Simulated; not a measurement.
# Tl4Pb2Hf2S8, a composed functional: a self-consistent calculation at fixed positions

Program: an electronic-structure code (development build), plane waves with its own PAW datasets. The cell is strained, with displaced atoms. It was generated, and needn't be a real material.

## Input

Lengths are in Å, energies in eV and positions fractional. Keys for the starting density, mixing and convergence are left out.

```yaml
crystal:
  lattice:
    - [-0.096931, 8.001124, -0.091972]
    - [7.639191, -4.09171, -0.091247]
    - [2.285144, 0.044738, -6.36082]
  atoms:
    - { symbol: Tl, position: [0.611354, 0.486418, 0.766917] }
    - { symbol: Tl, position: [0.115646, 0.485888, 0.741136] }
    - { symbol: Tl, position: [0.365656, 0.495143, 0.237463] }
    - { symbol: Tl, position: [0.891116, 0.505918, 0.278684] }
    - { symbol: Pb, position: [0.639692, 0.003578, 0.748077] }
    - { symbol: Pb, position: [0.373724, 0.988331, 0.24647] }
    - { symbol: Hf, position: [0.124074, 0.012562, 0.757766] }
    - { symbol: Hf, position: [0.870165, 0.997494, 0.258648] }
    - { symbol: S, position: [0.214623, 0.192628, 0.987538] }
    - { symbol: S, position: [0.013421, 0.798829, 0.49331] }
    - { symbol: S, position: [0.782006, 0.791291, 0.014981] }
    - { symbol: S, position: [0.985204, 0.187215, 0.503646] }
    - { symbol: S, position: [0.445799, 0.219528, 0.533891] }
    - { symbol: S, position: [0.231532, 0.778992, 0.957179] }
    - { symbol: S, position: [0.544586, 0.783151, 0.461864] }
    - { symbol: S, position: [0.761923, 0.202423, 0.041525] }
kpoints:
  mp_grid: { grid: [3, 3, 3], shift: [0.0, 0.5, 0.0] }
magnetization:
  spin_polarized: false
scf:
  occupations: { method: fermi_dirac, width: 0.0107 }
  lower_state_search: "off"
hamiltonian:
  pseudopotentials: { kind: paw }
  xc: { exchange: { rpw86: 0.56, b88: 0.44 }, correlation: lyp }
total_charge: -2
basis:
  ecutwfc: 420
```

## Result

- Free energy: -108714.1302 eV per cell, -6794.6331 eV per atom (its zero depends on the PAW datasets)
- Energy extrapolated to zero smearing: -108714.1261 eV per cell
- Valence electrons: 182
- k-points at the start of the run: 14
- Spin: not polarised

Electrons near each atom are the smooth valence density's integral over a sphere (radii in Å: Tl 1.40, Pb 1.40, Hf 1.40, S 1.32). The spheres may overlap, only waves up to 11 Å⁻¹ are summed, and the values aren't ionic charges.

| Atom | Electrons |
|---|---|
| Tl 1 | 11.27 |
| Tl 2 | 11.29 |
| Tl 3 | 11.28 |
| Tl 4 | 11.28 |
| Pb 5 | 12.03 |
| Pb 6 | 12.02 |
| Hf 7 | 24.10 |
| Hf 8 | 24.10 |
| S 9 | 5.56 |
| S 10 | 5.45 |
| S 11 | 5.47 |
| S 12 | 5.57 |
| S 13 | 5.46 |
| S 14 | 5.42 |
| S 15 | 5.49 |
| S 16 | 5.49 |

Long-wave Fourier components of the smooth valence density, as its integral over the cell times exp(-iG·r), in electrons:

| h k l | d, Å | Re | Im |
|---|---|---|---|
| 0 1 0 | 7.095 | 37.8 | -2.29 |
| 1 -1 0 | 7.060 | 21.4 | 3.74 |
| 1 0 0 | 6.878 | 21.5 | -0.47 |
| 0 0 1 | 6.317 | -0.70 | -0.12 |
| 0 1 1 | 5.866 | 6.43 | -0.31 |
| 1 0 1 | 5.175 | 17.1 | -2.15 |
| 1 -1 -1 | 5.122 | -17.5 | -4.31 |
| 1 -1 1 | 4.380 | 17.6 | 1.90 |
| 1 0 -1 | 4.262 | -18.7 | -2.35 |
| 1 -2 0 | 4.127 | 17.2 | 4.54 |
| 0 1 -1 | 4.056 | -4.64 | 0.19 |
| 1 -2 -1 | 4.052 | -15.9 | -6.04 |
| 1 1 0 | 4.018 | 14.0 | 1.77 |
| 1 1 1 | 4.006 | 20.1 | 0.20 |

This state isn't known to be the ground state.
